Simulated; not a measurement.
# NaPrIr2, PBEsol: a self-consistent calculation at fixed positions

Program: an electronic-structure code (development build), plane waves with its own PAW datasets. The cell is a known structure type with other elements put in, at an estimated volume. It was generated, and needn't be a real material.

## Input

Lengths are in Å, energies in eV and positions fractional. Keys for the starting density, mixing and convergence are left out.

```yaml
crystal:
  lattice:
    - [1.89683121, 3.28540803, 0.0]
    - [-1.89683121, 3.28540803, 0.0]
    - [0.0, -2.19026864, 6.68173971]
  atoms:
    - { symbol: Na, position: [0.0, 0.0, 0.0] }
    - { symbol: Pr, position: [0.5, 0.5, 0.5] }
    - { symbol: Ir, position: [0.23958, 0.23958, 0.71874] }
    - { symbol: Ir, position: [0.76042, 0.76042, 0.28126] }
kpoints:
  mp_grid: { grid: [6, 6, 3], shift: [0.5, 0.5, 0.0] }
magnetization:
  spin_polarized: false
scf:
  occupations: { method: fermi_dirac }
  lower_state_search: "off"
hamiltonian:
  pseudopotentials: { kind: paw }
  xc: pbesol
basis:
  ecutwfc: 420
```

## Result

- Free energy: -31913.7027 eV per cell, -7978.4257 eV per atom (its zero depends on the PAW datasets)
- Energy extrapolated to zero smearing: -31913.6672 eV per cell
- Valence electrons: 56
- k-points at the start of the run: 33
- Spin: not polarised

Electrons near each atom are the smooth valence density's integral over a sphere (radii in Å: Na 1.40, Pr 1.40, Ir 1.40). The spheres may overlap, only waves up to 11 Å⁻¹ are summed, and the values aren't ionic charges.

| Atom | Electrons |
|---|---|
| Na 1 | 8.47 |
| Pr 2 | 11.03 |
| Ir 3 | 16.04 |
| Ir 4 | 16.04 |

Long-wave Fourier components of the smooth valence density, as its integral over the cell times exp(-iG·r), in electrons:

| h k l | d, Å | Re | Im |
|---|---|---|---|
| 0 0 1 | 6.682 | -8.43 | 0.00 |
| 0 0 2 | 3.341 | -6.88 | 0.00 |
| 1 0 0 | 3.242 | 2.09 | 0.00 |
| 1 1 -1 | 3.242 | 2.09 | 0.00 |
| 0 1 0 | 3.242 | 2.09 | 0.00 |
| 1 0 -1 | 3.122 | -7.89 | 0.00 |
| 0 1 -1 | 3.122 | -7.89 | 0.00 |
| 1 1 0 | 3.122 | -7.89 | 0.00 |
| 1 0 1 | 2.748 | 28.8 | 0.00 |
| 1 1 -2 | 2.748 | 28.8 | 0.00 |
| 0 1 1 | 2.748 | 28.8 | 0.00 |
| 1 0 -2 | 2.541 | 7.44 | 0.00 |
| 0 1 -2 | 2.541 | 7.44 | 0.00 |
| 1 1 1 | 2.541 | 7.44 | 0.00 |

This state isn't known to be the ground state.
